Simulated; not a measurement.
# CsCuS3, a composed functional: a self-consistent calculation at fixed positions

Program: an electronic-structure code (development build), plane waves with its own PAW datasets. The cell is a known structure type with other elements put in, at an estimated volume. It was generated, and needn't be a real material.

## Input

Lengths are in Å, energies in eV and positions fractional. Keys for the starting density, mixing and convergence are left out.

```yaml
crystal:
  lattice:
    - [4.817742, 0.0, 0.0]
    - [0.0, 4.817742, 0.0]
    - [0.0, 0.0, 4.817742]
  atoms:
    - { symbol: Cs, position: [0.0, 0.0, 0.0], spin: 0.0 }
    - { symbol: Cu, position: [0.5, 0.5, 0.5], spin: 1.0 }
    - { symbol: S, position: [0.0, 0.5, 0.5], spin: 0.0 }
    - { symbol: S, position: [0.5, 0.0, 0.5], spin: 0.0 }
    - { symbol: S, position: [0.5, 0.5, 0.0], spin: 0.0 }
kpoints:
  mp_grid: { grid: [2, 2, 2], shift: [0, 0, 0] }
magnetization:
  spin_polarized: true
scf:
  occupations: { method: methfessel_paxton, width: 0.0132 }
  lower_state_search: full
hamiltonian:
  pseudopotentials: { kind: paw }
  xc:
    exchange: pbe
    correlation: pbe
    exx: [{ coeff: 0.376, omega: 1.037 }, { coeff: 0.084 }]
basis:
  ecutwfc: 420
```

## Result

The hybrid ran on the mesh above. Its free energy and density were then corrected to a 4×4×4 mesh, by adding the change that a PBE run showed between the two meshes.

- Free energy: -15007.8324 eV per cell, -3001.5665 eV per atom (its zero depends on the PAW datasets)
- Valence electrons: 46
- Spin: collinear
- Total spin moment of the cell: about -0.2 μB

Electrons near each atom are the smooth valence density's integral over a sphere (radii in Å: Cs 1.40, Cu 1.40, S 1.32). The spheres may overlap, only waves up to 11 Å⁻¹ are summed, and the values aren't ionic charges. The spin moments are the program's own, from other spheres that don't overlap.

| Atom | Electrons | Spin moment, μB |
|---|---|---|
| Cs 1 | 6.73 | 0.00 |
| Cu 2 | 18.64 | 0.00 |
| S 3 | 5.07 | -0.11 |
| S 4 | 5.07 | -0.11 |
| S 5 | 5.07 | 0.22 |

Long-wave Fourier components of the smooth valence density, as its integral over the cell times exp(-iG·r), in electrons:

| h k l | d, Å | Re | Im |
|---|---|---|---|
| 0 0 1 | 4.818 | -15.4 | 0.00 |
| 0 1 0 | 4.818 | -15.4 | 0.00 |
| 1 0 0 | 4.818 | -15.4 | 0.00 |
| 0 1 1 | 3.407 | 15.9 | 0.00 |
| 0 1 -1 | 3.407 | 15.9 | 0.00 |
| 1 0 1 | 3.407 | 15.9 | 0.00 |
| 1 0 -1 | 3.407 | 15.9 | 0.00 |
| 1 1 0 | 3.407 | 15.9 | 0.00 |
| 1 -1 0 | 3.407 | 15.9 | 0.00 |
| 1 1 1 | 2.781 | -4.93 | 0.00 |
| 1 1 -1 | 2.781 | -4.93 | 0.00 |
| 1 -1 1 | 2.781 | -4.93 | 0.00 |
| 1 -1 -1 | 2.781 | -4.93 | 0.00 |
| 0 0 2 | 2.409 | 19.2 | 0.00 |

This state isn't known to be the ground state.
